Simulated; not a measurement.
# Ca2In4S8Ge, PBE: a self-consistent calculation at fixed positions

Program: an electronic-structure code (development build), plane waves with its own PAW datasets. The cell is a crystal's, with a point defect. It was generated, and needn't be a real material.

## Input

Lengths are in Å, energies in eV and positions fractional. Keys for the starting density, mixing and convergence are left out.

```yaml
crystal:
  lattice:
    - [0.08448, 5.233324, 5.44993]
    - [5.635509, -0.041002, 5.575413]
    - [5.751326, 5.474623, -0.156819]
  atoms:
    - { symbol: Ca, position: [0.029956, 0.99792, 0.975038] }
    - { symbol: Ca, position: [0.224106, 0.265436, 0.252677] }
    - { symbol: In, position: [0.632557, 0.646384, 0.617289] }
    - { symbol: In, position: [0.13164, 0.655409, 0.601155] }
    - { symbol: In, position: [0.630134, 0.638964, 0.10821] }
    - { symbol: In, position: [0.632935, 0.142419, 0.614247] }
    - { symbol: S, position: [0.374368, 0.373256, 0.414692] }
    - { symbol: S, position: [0.448007, 0.840576, 0.849498] }
    - { symbol: S, position: [0.364589, 0.402895, 0.8463] }
    - { symbol: S, position: [0.887092, 0.421734, 0.846145] }
    - { symbol: S, position: [0.843559, 0.399608, 0.402245] }
    - { symbol: S, position: [0.814935, 0.886405, 0.873706] }
    - { symbol: S, position: [0.401858, 0.808926, 0.38535] }
    - { symbol: S, position: [0.832537, 0.882447, 0.417854] }
    - { symbol: Ge, position: [0.19707, 0.895951, 0.263326] }
kpoints:
  mp_grid: { grid: [3, 3, 3], shift: [0.0, 0.0, 0.0] }
magnetization:
  spin_polarized: false
scf:
  occupations: { method: fermi_dirac }
  lower_state_search: "off"
hamiltonian:
  pseudopotentials: { kind: paw }
  xc: pbe
basis:
  ecutwfc: 420
```

## Result

- Free energy: -37541.0039 eV per cell, -2502.7336 eV per atom (its zero depends on the PAW datasets)
- Energy extrapolated to zero smearing: -37540.9263 eV per cell
- Valence electrons: 134
- k-points at the start of the run: 14
- Spin: not polarised

Electrons near each atom are the smooth valence density's integral over a sphere (radii in Å: Ca 1.40, In 1.40, S 1.32, Ge 1.40). The spheres may overlap, only waves up to 11 Å⁻¹ are summed, and the values aren't ionic charges.

| Atom | Electrons |
|---|---|
| Ca 1 | 8.55 |
| Ca 2 | 8.64 |
| In 3 | 11.58 |
| In 4 | 11.63 |
| In 5 | 11.51 |
| In 6 | 11.50 |
| S 7 | 5.36 |
| S 8 | 5.52 |
| S 9 | 5.32 |
| S 10 | 5.35 |
| S 11 | 5.41 |
| S 12 | 5.45 |
| S 13 | 6.02 |
| S 14 | 5.46 |
| Ge 15 | 13.86 |

Long-wave Fourier components of the smooth valence density, as its integral over the cell times exp(-iG·r), in electrons:

| h k l | d, Å | Re | Im |
|---|---|---|---|
| 0 0 1 | 6.592 | -14.3 | -0.38 |
| 0 1 0 | 6.410 | 0.13 | 21.0 |
| 1 1 1 | 6.343 | -19.5 | -20.8 |
| 1 0 0 | 6.212 | -5.88 | -0.81 |
| 0 1 1 | 5.648 | 6.35 | -8.25 |
| 1 1 0 | 5.585 | 7.57 | -8.65 |
| 1 0 1 | 5.367 | -13.7 | -4.97 |
| 1 0 -1 | 3.980 | 24.5 | 4.78 |
| 0 1 -1 | 3.973 | 7.08 | 6.87 |
| 1 2 1 | 3.963 | 14.7 | -12.3 |
| 1 1 2 | 3.963 | 6.15 | 9.45 |
| 1 -1 0 | 3.822 | 10.8 | -4.68 |
| 2 1 1 | 3.774 | 3.75 | 5.12 |
| 0 1 2 | 3.443 | 6.50 | 13.7 |

This state isn't known to be the ground state.
